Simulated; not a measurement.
# Ge8Er4Ir4, a composed functional: a self-consistent calculation at fixed positions

Program: an electronic-structure code (development build), plane waves with its own PAW datasets. The cell is disordered. It was generated, and needn't be a real material.

## Input

Lengths are in Å, energies in eV and positions fractional. Keys for the starting density, mixing and convergence are left out.

```yaml
crystal:
  lattice:
    - [7.437059, 0.309698, 0.4939]
    - [-0.239687, 7.621432, -0.666292]
    - [0.666783, 0.025512, 5.771281]
  atoms:
    - { symbol: Ge, position: [0.375506, 0.037685, 0.806952] }
    - { symbol: Ge, position: [0.295812, 0.988862, 0.400158] }
    - { symbol: Er, position: [0.566017, 0.280581, 0.503805] }
    - { symbol: Er, position: [0.667419, 0.868387, 0.388391] }
    - { symbol: Ge, position: [0.405017, 0.33752, 0.988588] }
    - { symbol: Ge, position: [0.615926, 0.1025, 0.036486] }
    - { symbol: Ge, position: [0.61563, 0.685713, 0.819835] }
    - { symbol: Ge, position: [0.603095, 0.534414, 0.1724] }
    - { symbol: Ir, position: [0.109702, 0.219178, 0.213517] }
    - { symbol: Ir, position: [0.960903, 0.034637, 0.607162] }
    - { symbol: Ir, position: [0.171913, 0.301992, 0.702376] }
    - { symbol: Ir, position: [0.299475, 0.659859, 0.098089] }
    - { symbol: Ge, position: [0.09669, 0.909551, 0.011026] }
    - { symbol: Ge, position: [0.858607, 0.315207, 0.9685] }
    - { symbol: Er, position: [0.304724, 0.658122, 0.597326] }
    - { symbol: Er, position: [0.914071, 0.535959, 0.477635] }
kpoints:
  mp_grid: { grid: [3, 3, 3], shift: [0.0, 0.0, 0.5] }
magnetization:
  spin_polarized: false
scf:
  occupations: { method: fermi_dirac, width: 0.0887 }
  lower_state_search: "off"
hamiltonian:
  pseudopotentials: { kind: paw }
  xc: { exchange: rpbe, correlation: pbe }
basis:
  ecutwfc: 420
```

## Result

- Free energy: -130591.0224 eV per cell, -8161.9389 eV per atom (its zero depends on the PAW datasets)
- Energy extrapolated to zero smearing: -130590.0867 eV per cell
- Valence electrons: 268
- k-points at the start of the run: 14
- Spin: not polarised

Electrons near each atom are the smooth valence density's integral over a sphere (radii in Å: Ge 1.40, Er 1.40, Ir 1.40). The spheres may overlap, only waves up to 11 Å⁻¹ are summed, and the values aren't ionic charges.

| Atom | Electrons |
|---|---|
| Ge 1 | 13.26 |
| Ge 2 | 13.08 |
| Er 3 | 20.14 |
| Er 4 | 20.12 |
| Ge 5 | 13.37 |
| Ge 6 | 13.12 |
| Ge 7 | 12.99 |
| Ge 8 | 13.32 |
| Ir 9 | 15.91 |
| Ir 10 | 15.76 |
| Ir 11 | 15.97 |
| Ir 12 | 16.01 |
| Ge 13 | 12.95 |
| Ge 14 | 13.01 |
| Er 15 | 20.15 |
| Er 16 | 20.02 |

Long-wave Fourier components of the smooth valence density, as its integral over the cell times exp(-iG·r), in electrons:

| h k l | d, Å | Re | Im |
|---|---|---|---|
| 0 1 0 | 7.625 | 1.12 | -14.9 |
| 1 0 0 | 7.336 | -23.0 | -18.6 |
| 0 0 1 | 5.692 | -14.7 | 1.06 |
| 1 1 0 | 5.341 | 5.85 | -18.8 |
| 1 -1 0 | 5.234 | 4.32 | 4.71 |
| 1 0 1 | 4.954 | 5.09 | -7.27 |
| 0 1 -1 | 4.767 | -5.14 | -13.6 |
| 0 1 1 | 4.380 | 6.22 | -13.0 |
| 1 -1 1 | 4.279 | 3.99 | 2.22 |
| 1 0 -1 | 4.148 | -23.4 | -11.8 |
| 1 1 1 | 4.039 | 18.4 | -3.51 |
| 0 2 0 | 3.812 | -5.45 | -11.7 |
| 1 1 -1 | 3.765 | 24.4 | -5.43 |
| 2 0 0 | 3.668 | -3.68 | -14.9 |

This state isn't known to be the ground state.
